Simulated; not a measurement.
# Bi8La4, r2SCAN: a self-consistent calculation at fixed positions

Program: an electronic-structure code (development build), plane waves with its own PAW datasets. The cell is a known structure type with other elements put in, then strained and with its atoms displaced. It was generated, and needn't be a real material.

## Input

Lengths are in Å, energies in eV and positions fractional. Keys for the starting density, mixing and convergence are left out.

```yaml
crystal:
  lattice:
    - [3.272584, 5.599412, -0.227461]
    - [-3.444047, 5.698406, -0.073054]
    - [-0.250374, -0.281338, 10.632926]
  atoms:
    - { symbol: Bi, position: [0.825606, 0.817784, 0.253862] }
    - { symbol: Bi, position: [0.176367, 0.65634, 0.753294] }
    - { symbol: Bi, position: [0.343758, 0.831933, 0.252301] }
    - { symbol: Bi, position: [0.175696, 0.173445, 0.746487] }
    - { symbol: Bi, position: [0.825132, 0.346099, 0.247508] }
    - { symbol: Bi, position: [0.66857, 0.163796, 0.748466] }
    - { symbol: La, position: [0.330484, 0.33445, 0.061193] }
    - { symbol: La, position: [0.669094, 0.67284, 0.557207] }
    - { symbol: La, position: [0.32187, 0.341991, 0.445162] }
    - { symbol: La, position: [0.667189, 0.662, 0.940885] }
    - { symbol: Bi, position: [0.996944, 0.00708, 0.003499] }
    - { symbol: Bi, position: [0.004556, 0.997147, 0.49625] }
kpoints:
  mp_grid: { grid: [3, 3, 2], shift: [0.0, 0.0, 0.0] }
magnetization:
  spin_polarized: false
scf:
  occupations: { method: fermi_dirac, width: 0.1038 }
  lower_state_search: "off"
hamiltonian:
  pseudopotentials: { kind: paw }
  xc: r2scan
basis:
  ecutwfc: 500
```

## Result

- Free energy: -124351.1160 eV per cell, -10362.5930 eV per atom (its zero depends on the PAW datasets)
- Energy extrapolated to zero smearing: -124350.8890 eV per cell
- Valence electrons: 164
- k-points at the start of the run: 10
- Spin: not polarised

Electrons near each atom are the smooth valence density's integral over a sphere (radii in Å: Bi 1.40, La 1.40). The spheres may overlap, only waves up to 11 Å⁻¹ are summed, and the values aren't ionic charges.

| Atom | Electrons |
|---|---|
| Bi 1 | 12.88 |
| Bi 2 | 12.86 |
| Bi 3 | 12.88 |
| Bi 4 | 12.86 |
| Bi 5 | 12.87 |
| Bi 6 | 12.86 |
| La 7 | 8.12 |
| La 8 | 8.13 |
| La 9 | 8.13 |
| La 10 | 8.12 |
| Bi 11 | 12.85 |
| Bi 12 | 12.85 |

Long-wave Fourier components of the smooth valence density, as its integral over the cell times exp(-iG·r), in electrons:

| h k l | d, Å | Re | Im |
|---|---|---|---|
| 0 0 1 | 10.613 | -0.67 | -0.62 |
| 0 1 0 | 5.848 | 17.8 | 0.53 |
| 1 0 0 | 5.687 | 18.9 | 0.00 |
| 1 1 0 | 5.641 | 17.2 | -1.22 |
| 0 0 2 | 5.306 | -25.2 | 0.01 |
| 1 0 -1 | 5.160 | -13.1 | 0.85 |
| 0 1 1 | 5.152 | 12.3 | -0.50 |
| 1 1 -1 | 5.096 | 14.6 | -1.09 |
| 0 1 -1 | 5.093 | -13.7 | -1.73 |
| 1 0 1 | 4.877 | 12.4 | 0.60 |
| 1 1 1 | 4.873 | -12.4 | 0.27 |
| 1 0 -2 | 4.018 | 4.37 | -0.89 |
| 1 1 -2 | 3.974 | 4.61 | -0.16 |
| 0 1 2 | 3.957 | 1.51 | -0.82 |

This state isn't known to be the ground state.
